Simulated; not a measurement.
# Lu2Sr2Cu2S6, PBE: a self-consistent calculation at fixed positions

Program: an electronic-structure code (development build), plane waves with its own PAW datasets. The cell is disordered. It was generated, and needn't be a real material.

## Input

Lengths are in Å, energies in eV and positions fractional. Keys for the starting density, mixing and convergence are left out.

```yaml
crystal:
  lattice:
    - [6.875244, 1.822846, 0.713009]
    - [-0.726538, 6.525402, 0.7261]
    - [0.853549, 0.095932, 5.892099]
  atoms:
    - { symbol: Lu, position: [0.91641, 0.871616, 0.801494] }
    - { symbol: Lu, position: [0.1548, 0.747115, 0.228648] }
    - { symbol: Sr, position: [0.403896, 0.923476, 0.570196] }
    - { symbol: Sr, position: [0.804659, 0.178182, 0.337864] }
    - { symbol: Cu, position: [0.02962, 0.413676, 0.905939] }
    - { symbol: Cu, position: [0.776198, 0.606998, 0.509215] }
    - { symbol: S, position: [0.435398, 0.12751, 0.965353] }
    - { symbol: S, position: [0.66475, 0.577072, 0.090517] }
    - { symbol: S, position: [0.329114, 0.370153, 0.578722] }
    - { symbol: S, position: [0.723795, 0.279793, 0.879681] }
    - { symbol: S, position: [0.462504, 0.528236, 0.828865] }
    - { symbol: S, position: [0.206367, 0.243501, 0.295756] }
kpoints:
  mp_grid: { grid: [3, 3, 3], shift: [0.0, 0.0, 0.5] }
magnetization:
  spin_polarized: false
scf:
  occupations: { method: fermi_dirac }
  lower_state_search: "off"
hamiltonian:
  pseudopotentials: { kind: paw }
  xc: pbe
basis:
  ecutwfc: 420
```

## Result

- Free energy: -55216.1579 eV per cell, -4601.3465 eV per atom (its zero depends on the PAW datasets)
- Energy extrapolated to zero smearing: -55216.0341 eV per cell
- Valence electrons: 144
- k-points at the start of the run: 14
- Spin: not polarised

Electrons near each atom are the smooth valence density's integral over a sphere (radii in Å: Lu 1.40, Sr 1.40, Cu 1.40, S 1.32). The spheres may overlap, only waves up to 11 Å⁻¹ are summed, and the values aren't ionic charges.

| Atom | Electrons |
|---|---|
| Lu 1 | 22.76 |
| Lu 2 | 22.67 |
| Sr 3 | 8.13 |
| Sr 4 | 8.12 |
| Cu 5 | 18.24 |
| Cu 6 | 18.26 |
| S 7 | 5.27 |
| S 8 | 5.26 |
| S 9 | 5.31 |
| S 10 | 5.45 |
| S 11 | 5.39 |
| S 12 | 5.30 |

Long-wave Fourier components of the smooth valence density, as its integral over the cell times exp(-iG·r), in electrons:

| h k l | d, Å | Re | Im |
|---|---|---|---|
| 1 0 0 | 6.874 | 34.9 | 6.86 |
| 0 1 0 | 6.506 | -13.4 | 23.3 |
| 0 0 1 | 5.763 | 4.91 | 10.2 |
| 1 1 0 | 5.082 | -3.32 | 10.2 |
| 1 0 1 | 5.014 | -5.40 | -5.05 |
| 0 1 1 | 4.482 | 3.82 | -7.59 |
| 1 -1 0 | 4.434 | -2.98 | -20.2 |
| 1 1 1 | 4.329 | 0.22 | -5.48 |
| 0 1 -1 | 4.163 | -6.49 | -11.8 |
| 1 0 -1 | 3.992 | 34.7 | -14.8 |
| 1 -1 1 | 3.691 | -17.2 | 36.9 |
| 1 1 -1 | 3.445 | 9.98 | 31.4 |
| 2 0 0 | 3.437 | -3.91 | 7.77 |
| 1 -1 -1 | 3.361 | -3.08 | -11.5 |

This state isn't known to be the ground state.
